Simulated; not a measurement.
# Y2Ta2N2, r2SCAN: a self-consistent calculation at fixed positions

Program: an electronic-structure code (development build), plane waves with its own PAW datasets. The cell is a known structure type with other elements put in, at an estimated volume. It was generated, and needn't be a real material.

## Input

Lengths are in Å, energies in eV and positions fractional. Keys for the starting density, mixing and convergence are left out.

```yaml
crystal:
  lattice:
    - [3.362248, 0.0, 0.0]
    - [0.0, 3.362248, 0.0]
    - [0.0, 0.0, 8.512021]
  atoms:
    - { symbol: "Y", position: [0.0, 0.5, 0.9] }
    - { symbol: "Y", position: [0.5, 0.0, 0.1] }
    - { symbol: Ta, position: [0.0, 0.5, 0.335] }
    - { symbol: Ta, position: [0.5, 0.0, 0.665] }
    - { symbol: "N", position: [0.0, 0.5, 0.617] }
    - { symbol: "N", position: [0.5, 0.0, 0.383] }
kpoints:
  mp_grid: { grid: [5, 5, 2], shift: [0.5, 0.5, 0.0] }
magnetization:
  spin_polarized: false
scf:
  occupations: { method: cold, width: 0.013 }
  lower_state_search: "off"
hamiltonian:
  pseudopotentials: { kind: paw }
  xc: r2scan
basis:
  ecutwfc: 500
```

## Result

- Free energy: -28378.2029 eV per cell, -4729.7005 eV per atom (its zero depends on the PAW datasets)
- Energy extrapolated to zero smearing: -28378.2028 eV per cell
- Valence electrons: 58
- k-points at the start of the run: 12
- Spin: not polarised

Electrons near each atom are the smooth valence density's integral over a sphere (radii in Å: Y 1.40, Ta 1.40, N 1.02). The spheres may overlap, only waves up to 11 Å⁻¹ are summed, and the values aren't ionic charges.

| Atom | Electrons |
|---|---|
| Y 1 | 9.34 |
| Y 2 | 9.34 |
| Ta 3 | 10.90 |
| Ta 4 | 10.90 |
| N 5 | 4.81 |
| N 6 | 4.81 |

Long-wave Fourier components of the smooth valence density, as its integral over the cell times exp(-iG·r), in electrons:

| h k l | d, Å | Re | Im |
|---|---|---|---|
| 0 0 1 | 8.512 | -3.05 | 0.00 |
| 0 0 2 | 4.256 | -3.47 | 0.00 |
| 0 1 1 | 3.127 | 0.00 | 0.56 |
| 0 1 -1 | 3.127 | 0.00 | -0.56 |
| 1 0 1 | 3.127 | 0.00 | -0.56 |
| 1 0 -1 | 3.127 | 0.00 | 0.56 |
| 0 0 3 | 2.837 | 12.2 | 0.00 |
| 0 1 2 | 2.638 | 0.00 | -11.9 |
| 0 1 -2 | 2.638 | 0.00 | 11.9 |
| 1 0 2 | 2.638 | 0.00 | 11.9 |
| 1 0 -2 | 2.638 | 0.00 | -11.9 |
| 1 1 0 | 2.377 | -22.6 | 0.00 |
| 1 -1 0 | 2.377 | -22.6 | 0.00 |
| 1 1 1 | 2.290 | 2.45 | 0.00 |

This state isn't known to be the ground state.
